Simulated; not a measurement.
# LuFe2O4, PBE: a self-consistent calculation at fixed positions

Program: an electronic-structure code (development build), plane waves with its own PAW datasets. The cell matches entry 9007824 of the Crystallography Open Database, at 1.022 times its volume per atom.

## Input

Lengths are in Å, energies in eV and positions fractional. Keys for the starting density, mixing and convergence are left out.

```yaml
crystal:
  lattice:
    - [3.466238, 0.0, 0.0]
    - [-1.733119, 3.001853, 0.0]
    - [0.0, -2.001232, 8.489462]
  atoms:
    - { symbol: Lu, position: [0.0, 0.0, 0.0] }
    - { symbol: Fe, position: [0.21518, 0.43036, 0.64554] }
    - { symbol: Fe, position: [0.78482, 0.56964, 0.35446] }
    - { symbol: O, position: [0.1281, 0.2562, 0.3843] }
    - { symbol: O, position: [0.8719, 0.7438, 0.6157] }
    - { symbol: O, position: [0.2926, 0.5852, 0.8778] }
    - { symbol: O, position: [0.7074, 0.4148, 0.1222] }
kpoints:
  mp_grid: { grid: [6, 6, 2], shift: [0.0, 0.0, 0.0] }
magnetization:
  spin_polarized: false
scf:
  occupations: { method: fermi_dirac }
  lower_state_search: "off"
hamiltonian:
  pseudopotentials: { kind: paw }
  xc: pbe
basis:
  ecutwfc: 420
```

## Result

- Free energy: -25964.5283 eV per cell, -3709.2183 eV per atom (its zero depends on the PAW datasets)
- Energy extrapolated to zero smearing: -25964.3539 eV per cell
- Valence electrons: 81
- k-points at the start of the run: 26
- Spin: not polarised

Electrons near each atom are the smooth valence density's integral over a sphere (radii in Å: Lu 1.40, Fe 1.40, O 0.95). The spheres may overlap, only waves up to 11 Å⁻¹ are summed, and the values aren't ionic charges.

| Atom | Electrons |
|---|---|
| Lu 1 | 23.06 |
| Fe 2 | 15.78 |
| Fe 3 | 15.78 |
| O 4 | 5.59 |
| O 5 | 5.59 |
| O 6 | 5.72 |
| O 7 | 5.72 |

Long-wave Fourier components of the smooth valence density, as its integral over the cell times exp(-iG·r), in electrons:

| h k l | d, Å | Re | Im |
|---|---|---|---|
| 0 0 1 | 8.489 | 4.70 | 0.00 |
| 0 0 2 | 4.245 | 15.0 | 0.00 |
| 1 0 0 | 2.981 | 25.8 | 0.00 |
| 1 -1 0 | 2.981 | 25.8 | 0.00 |
| 0 1 -1 | 2.981 | 25.8 | 0.00 |
| 1 0 -1 | 2.922 | -11.4 | 0.00 |
| 1 -1 1 | 2.922 | -11.4 | 0.00 |
| 0 1 0 | 2.922 | -11.4 | 0.00 |
| 0 0 3 | 2.830 | 35.9 | 0.00 |
| 0 1 -2 | 2.715 | 25.7 | 0.00 |
| 1 0 1 | 2.715 | 25.7 | 0.00 |
| 1 -1 -1 | 2.715 | 25.7 | 0.00 |
| 0 1 1 | 2.586 | 21.2 | 0.00 |
| 1 0 -2 | 2.586 | 21.2 | 0.00 |

This state isn't known to be the ground state.
